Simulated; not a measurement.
# SbSn3, a composed functional: a self-consistent calculation at fixed positions

Program: an electronic-structure code (development build), plane waves with its own PAW datasets. The cell is a known structure type with other elements put in, at an estimated volume, with no exact symmetry. It was generated, and needn't be a real material.

## Input

Lengths are in Å, energies in eV and positions fractional. Keys for the starting density, mixing and convergence are left out.

```yaml
crystal:
  lattice:
    - [4.5318585, -0.01589955, 0.03006005]
    - [-0.01589955, 4.53768013, -0.21544791]
    - [0.03006005, -0.21544791, 4.44704834]
  atoms:
    - { symbol: Sb, position: [0.068494, 0.033483, 0.007013] }
    - { symbol: Sn, position: [0.010105, 0.429263, 0.435051] }
    - { symbol: Sn, position: [0.590049, 0.000534, 0.487306] }
    - { symbol: Sn, position: [0.479221, 0.541212, 0.104137] }
kpoints:
  mp_grid: { grid: [4, 4, 4], shift: [0.5, 0.0, 0.0] }
magnetization:
  spin_polarized: false
scf:
  occupations: { method: fermi_dirac, width: 0.0198 }
  lower_state_search: "off"
hamiltonian:
  pseudopotentials: { kind: paw }
  xc: { exchange: { b88: 0.67, pbe: 0.33 }, correlation: lyp }
basis:
  ecutwfc: 420
```

## Result

- Free energy: -24591.5147 eV per cell, -6147.8787 eV per atom (its zero depends on the PAW datasets)
- Energy extrapolated to zero smearing: -24591.5119 eV per cell
- Valence electrons: 57
- k-points at the start of the run: 32
- Spin: not polarised

Electrons near each atom are the smooth valence density's integral over a sphere (radii in Å: Sb 1.40, Sn 1.40). The spheres may overlap, only waves up to 11 Å⁻¹ are summed, and the values aren't ionic charges.

| Atom | Electrons |
|---|---|
| Sb 1 | 13.34 |
| Sn 2 | 12.61 |
| Sn 3 | 12.44 |
| Sn 4 | 12.52 |

Long-wave Fourier components of the smooth valence density, as its integral over the cell times exp(-iG·r), in electrons:

| h k l | d, Å | Re | Im |
|---|---|---|---|
| 1 0 0 | 4.532 | 1.53 | -1.15 |
| 0 1 0 | 4.522 | 1.95 | -4.31 |
| 0 0 1 | 4.431 | -0.44 | -11.9 |
| 0 1 -1 | 3.328 | 1.38 | -3.95 |
| 1 -1 0 | 3.211 | 2.30 | 10.0 |
| 1 1 0 | 3.191 | 0.82 | -5.27 |
| 1 0 1 | 3.189 | 0.37 | -6.88 |
| 1 0 -1 | 3.148 | 1.77 | -10.7 |
| 0 1 1 | 3.024 | 0.89 | 9.81 |
| 1 -1 1 | 2.701 | 29.0 | -8.24 |
| 1 1 -1 | 2.664 | 26.1 | -5.44 |
| 1 1 1 | 2.521 | 21.7 | -8.01 |
| 1 -1 -1 | 2.510 | 20.5 | -4.96 |
| 2 0 0 | 2.266 | 19.0 | -9.86 |

This state isn't known to be the ground state.
